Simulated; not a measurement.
# Si4As8, PBE: a self-consistent calculation at fixed positions

Program: an electronic-structure code (development build), plane waves with its own PAW datasets. The cell is disordered. It was generated, and needn't be a real material.

## Input

Lengths are in Å, energies in eV and positions fractional. Keys for the starting density, mixing and convergence are left out.

```yaml
crystal:
  lattice:
    - [5.787428, 0.395721, -0.694588]
    - [-1.188678, 5.400824, -0.199584]
    - [1.192743, -0.376856, 6.811685]
  atoms:
    - { symbol: Si, position: [0.051066, 0.345589, 0.702533] }
    - { symbol: Si, position: [0.625305, 0.832518, 0.389129] }
    - { symbol: Si, position: [0.333857, 0.139632, 0.46464] }
    - { symbol: Si, position: [0.117401, 0.463254, 0.067412] }
    - { symbol: As, position: [0.521926, 0.400312, 0.197154] }
    - { symbol: As, position: [0.452251, 0.261385, 0.824579] }
    - { symbol: As, position: [0.7359, 0.636992, 0.693139] }
    - { symbol: As, position: [0.051724, 0.729216, 0.403555] }
    - { symbol: As, position: [0.359759, 0.908844, 0.108001] }
    - { symbol: As, position: [0.311704, 0.779751, 0.721138] }
    - { symbol: As, position: [0.884527, 0.249219, 0.350375] }
    - { symbol: As, position: [0.810548, 0.056838, 0.939133] }
kpoints:
  mp_grid: { grid: [3, 4, 3], shift: [0.5, 0.0, 0.5] }
magnetization:
  spin_polarized: false
scf:
  occupations: { method: fermi_dirac }
  lower_state_search: "off"
hamiltonian:
  pseudopotentials: { kind: paw }
  xc: pbe
basis:
  ecutwfc: 420
```

## Result

- Free energy: -41386.3768 eV per cell, -3448.8647 eV per atom (its zero depends on the PAW datasets)
- Energy extrapolated to zero smearing: -41386.2728 eV per cell
- Valence electrons: 136
- k-points at the start of the run: 19
- Spin: not polarised

Electrons near each atom are the smooth valence density's integral over a sphere (radii in Å: Si 1.40, As 1.40). The spheres may overlap, only waves up to 11 Å⁻¹ are summed, and the values aren't ionic charges.

| Atom | Electrons |
|---|---|
| Si 1 | 3.35 |
| Si 2 | 3.28 |
| Si 3 | 3.35 |
| Si 4 | 3.23 |
| As 5 | 14.09 |
| As 6 | 14.08 |
| As 7 | 14.01 |
| As 8 | 14.08 |
| As 9 | 14.03 |
| As 10 | 14.00 |
| As 11 | 14.05 |
| As 12 | 13.90 |

Long-wave Fourier components of the smooth valence density, as its integral over the cell times exp(-iG·r), in electrons:

| h k l | d, Å | Re | Im |
|---|---|---|---|
| 0 0 1 | 6.867 | 3.91 | 2.20 |
| 1 0 0 | 5.780 | -11.6 | 2.25 |
| 0 1 0 | 5.438 | 2.88 | 1.85 |
| 0 1 -1 | 4.536 | 26.1 | -15.3 |
| 1 0 1 | 4.495 | -22.3 | -11.5 |
| 1 0 -1 | 4.352 | -20.8 | 7.15 |
| 1 -1 0 | 4.264 | -13.8 | -13.7 |
| 0 1 1 | 4.034 | 3.61 | -13.1 |
| 1 -1 1 | 3.830 | 2.33 | 15.9 |
| 1 1 0 | 3.714 | 18.9 | 0.94 |
| 1 -1 -1 | 3.445 | 1.73 | -2.12 |
| 0 0 2 | 3.433 | -21.4 | 8.66 |
| 1 1 -1 | 3.353 | 5.31 | 18.7 |
| 1 1 1 | 3.187 | 3.09 | -5.61 |

This state isn't known to be the ground state.
